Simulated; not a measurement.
# Al4La2, a composed functional: a self-consistent calculation at fixed positions

Program: an electronic-structure code (development build), plane waves with its own PAW datasets. The cell is a known structure type with other elements put in, at an estimated volume. It was generated, and needn't be a real material.

## Input

Lengths are in Å, energies in eV and positions fractional. Keys for the starting density, mixing and convergence are left out.

```yaml
crystal:
  lattice:
    - [0.0, 4.083712, 4.083712]
    - [4.083712, 0.0, 4.083712]
    - [4.083712, 4.083712, 0.0]
  atoms:
    - { symbol: Al, position: [0.625, 0.625, 0.625] }
    - { symbol: Al, position: [0.125, 0.625, 0.625] }
    - { symbol: Al, position: [0.625, 0.625, 0.125] }
    - { symbol: Al, position: [0.625, 0.125, 0.625] }
    - { symbol: La, position: [0.0, 0.0, 0.0] }
    - { symbol: La, position: [0.25, 0.25, 0.25] }
kpoints:
  mp_grid: { grid: [4, 4, 4], shift: [0.0, 0.0, 0.0] }
magnetization:
  spin_polarized: false
scf:
  occupations: { method: fermi_dirac, width: 0.0848 }
  lower_state_search: "off"
hamiltonian:
  pseudopotentials: { kind: paw }
  xc: { exchange: { slater: 0.4, rpw86: 0.6 }, correlation: lyp }
basis:
  ecutwfc: 420
```

## Result

- Free energy: -14486.9414 eV per cell, -2414.4902 eV per atom (its zero depends on the PAW datasets)
- Energy extrapolated to zero smearing: -14486.8905 eV per cell
- Valence electrons: 34
- k-points at the start of the run: 8
- Spin: not polarised

Electrons near each atom are the smooth valence density's integral over a sphere (radii in Å: Al 1.40, La 1.40). The spheres may overlap, only waves up to 11 Å⁻¹ are summed, and the values aren't ionic charges.

| Atom | Electrons |
|---|---|
| Al 1 | 2.07 |
| Al 2 | 2.07 |
| Al 3 | 2.07 |
| Al 4 | 2.07 |
| La 5 | 8.29 |
| La 6 | 8.29 |

Long-wave Fourier components of the smooth valence density, as its integral over the cell times exp(-iG·r), in electrons:

| h k l | d, Å | Re | Im |
|---|---|---|---|
| 0 0 1 | 4.715 | 4.72 | -4.72 |
| 0 1 0 | 4.715 | 4.72 | -4.72 |
| 1 0 0 | 4.715 | 4.72 | -4.72 |
| 1 1 1 | 4.715 | 4.72 | 4.72 |
| 0 1 -1 | 2.888 | 7.33 | 0.00 |
| 1 0 -1 | 2.888 | 7.33 | 0.00 |
| 1 1 2 | 2.888 | 7.33 | 0.00 |
| 1 -1 0 | 2.888 | 7.33 | 0.00 |
| 1 2 1 | 2.888 | 7.33 | 0.00 |
| 2 1 1 | 2.888 | 7.33 | 0.00 |
| 0 1 2 | 2.463 | 2.86 | 2.86 |
| 0 2 1 | 2.463 | 2.86 | 2.86 |
| 1 0 2 | 2.463 | 2.86 | 2.86 |
| 1 1 -1 | 2.463 | 2.86 | -2.86 |

This state isn't known to be the ground state.
